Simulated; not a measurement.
# Cu2TmGe2, PBE: a self-consistent calculation at fixed positions

Program: an electronic-structure code (development build), plane waves with its own PAW datasets. The cell is strained, with displaced atoms. It was generated, and needn't be a real material.

## Input

Lengths are in Å, energies in eV and positions fractional. Keys for the starting density, mixing and convergence are left out.

```yaml
crystal:
  lattice:
    - [-0.050576, 3.981029, -0.011011]
    - [3.751196, -0.050576, -0.015746]
    - [1.870682, 1.979473, -5.075669]
  atoms:
    - { symbol: Cu, position: [0.376672, 0.388802, 0.234967] }
    - { symbol: Cu, position: [0.619495, 0.622751, 0.760741] }
    - { symbol: Tm, position: [0.99468, 0.984018, 0.003794] }
    - { symbol: Ge, position: [0.753318, 0.247574, 0.500412] }
    - { symbol: Ge, position: [0.251323, 0.754323, 0.500734] }
kpoints:
  mp_grid: { grid: [5, 5, 4], shift: [0.0, 0.0, 0.0] }
magnetization:
  spin_polarized: false
scf:
  occupations: { method: fermi_dirac }
  lower_state_search: "off"
hamiltonian:
  pseudopotentials: { kind: paw }
  xc: pbe
basis:
  ecutwfc: 420
```

## Result

- Free energy: -34752.3949 eV per cell, -6950.4790 eV per atom (its zero depends on the PAW datasets)
- Energy extrapolated to zero smearing: -34752.2016 eV per cell
- Valence electrons: 89
- k-points at the start of the run: 51
- Spin: not polarised

Electrons near each atom are the smooth valence density's integral over a sphere (radii in Å: Cu 1.40, Tm 1.40, Ge 1.40). The spheres may overlap, only waves up to 11 Å⁻¹ are summed, and the values aren't ionic charges.

| Atom | Electrons |
|---|---|
| Cu 1 | 19.08 |
| Cu 2 | 19.11 |
| Tm 3 | 20.95 |
| Ge 4 | 13.39 |
| Ge 5 | 13.37 |

Long-wave Fourier components of the smooth valence density, as the integral over the cell of the density times exp(-iG·r), in electrons:

| h k l | d, Å | Re | Im |
|---|---|---|---|
| 0 0 1 | 5.062 | -1.57 | -0.35 |
| 1 0 1 | 3.711 | -6.22 | -0.43 |
| 1 0 0 | 3.697 | -5.22 | 0.31 |
| 0 1 1 | 3.526 | -6.04 | 1.85 |
| 0 1 0 | 3.507 | -5.58 | 2.56 |
| 1 -1 0 | 2.766 | 24.4 | 0.51 |
| 1 1 1 | 2.694 | 24.0 | 1.76 |
| 1 0 2 | 2.581 | 30.7 | 0.43 |
| 1 0 -1 | 2.567 | 31.1 | 0.80 |
| 0 0 2 | 2.531 | 5.17 | -1.51 |
| 0 1 2 | 2.519 | 31.1 | 0.58 |
| 0 1 -1 | 2.498 | 29.7 | 0.93 |
| 1 -1 -1 | 2.429 | 32.0 | -0.63 |
| 1 -1 1 | 2.425 | 33.3 | -1.28 |

This state isn't known to be the ground state. Spin polarisation was switched off, and a magnetic state may lie much lower.
